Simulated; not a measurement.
# Te4Th2I4, a composed functional: a self-consistent calculation at fixed positions

Program: an electronic-structure code (development build), plane waves with its own PAW datasets. The cell is strained, with displaced atoms. It was generated, and needn't be a real material.

## Input

Lengths are in Å, energies in eV and positions fractional. Keys for the starting density, mixing and convergence are left out.

```yaml
crystal:
  lattice:
    - [7.697088, -0.067655, -0.027072]
    - [3.912002, -7.165611, -0.010472]
    - [2.848785, -0.021737, -7.209771]
  atoms:
    - { symbol: Te, position: [0.125814, 0.022555, 0.651338] }
    - { symbol: Te, position: [0.874461, 0.995614, 0.364567] }
    - { symbol: Th, position: [0.142156, 0.723248, 0.989244] }
    - { symbol: Th, position: [0.842731, 0.291797, 0.009035] }
    - { symbol: Te, position: [0.648413, 0.989461, 0.128673] }
    - { symbol: Te, position: [0.348822, 0.003551, 0.874321] }
    - { symbol: I, position: [0.421449, 0.58426, 0.270205] }
    - { symbol: I, position: [0.977217, 0.571832, 0.746786] }
    - { symbol: I, position: [0.551376, 0.41696, 0.753193] }
    - { symbol: I, position: [0.034094, 0.413778, 0.253498] }
kpoints:
  mp_grid: { grid: [3, 3, 3], shift: [0.5, 0.0, 0.5] }
magnetization:
  spin_polarized: false
scf:
  occupations: { method: fermi_dirac }
  lower_state_search: "off"
hamiltonian:
  pseudopotentials: { kind: paw }
  xc: { exchange: rpbe, correlation: pbe }
basis:
  ecutwfc: 420
```

## Result

- Free energy: -84556.8567 eV per cell, -8455.6857 eV per atom (its zero depends on the PAW datasets)
- Energy extrapolated to zero smearing: -84556.8422 eV per cell
- Valence electrons: 156
- k-points at the start of the run: 14
- Spin: not polarised

Electrons near each atom are the smooth valence density's integral over a sphere (radii in Å: Te 1.40, Th 1.40, I 1.40). The spheres may overlap, only waves up to 11 Å⁻¹ are summed, and the values aren't ionic charges.

| Atom | Electrons |
|---|---|
| Te 1 | 14.10 |
| Te 2 | 14.03 |
| Th 3 | 8.48 |
| Th 4 | 8.47 |
| Te 5 | 14.05 |
| Te 6 | 14.09 |
| I 7 | 15.14 |
| I 8 | 15.15 |
| I 9 | 15.16 |
| I 10 | 15.13 |

Long-wave Fourier components of the smooth valence density, as its integral over the cell times exp(-iG·r), in electrons:

| h k l | d, Å | Re | Im |
|---|---|---|---|
| 0 0 1 | 7.200 | 18.9 | 0.87 |
| 0 1 0 | 7.131 | -0.27 | -1.93 |
| 1 1 0 | 6.434 | 13.5 | 0.57 |
| 1 0 0 | 6.348 | 15.8 | -3.03 |
| 1 1 1 | 5.866 | 6.00 | -0.58 |
| 1 0 1 | 5.804 | 2.83 | 0.46 |
| 0 1 -1 | 5.069 | -1.62 | 0.51 |
| 0 1 1 | 5.064 | 3.01 | 0.21 |
| 1 1 -1 | 4.158 | -28.0 | -0.45 |
| 1 0 -1 | 4.133 | -24.7 | 0.31 |
| 1 2 0 | 3.989 | -14.9 | -2.39 |
| 1 -1 0 | 3.928 | -10.2 | 2.99 |
| 1 2 1 | 3.841 | 30.9 | 0.45 |
| 2 1 1 | 3.813 | 1.74 | -2.50 |

This state isn't known to be the ground state.
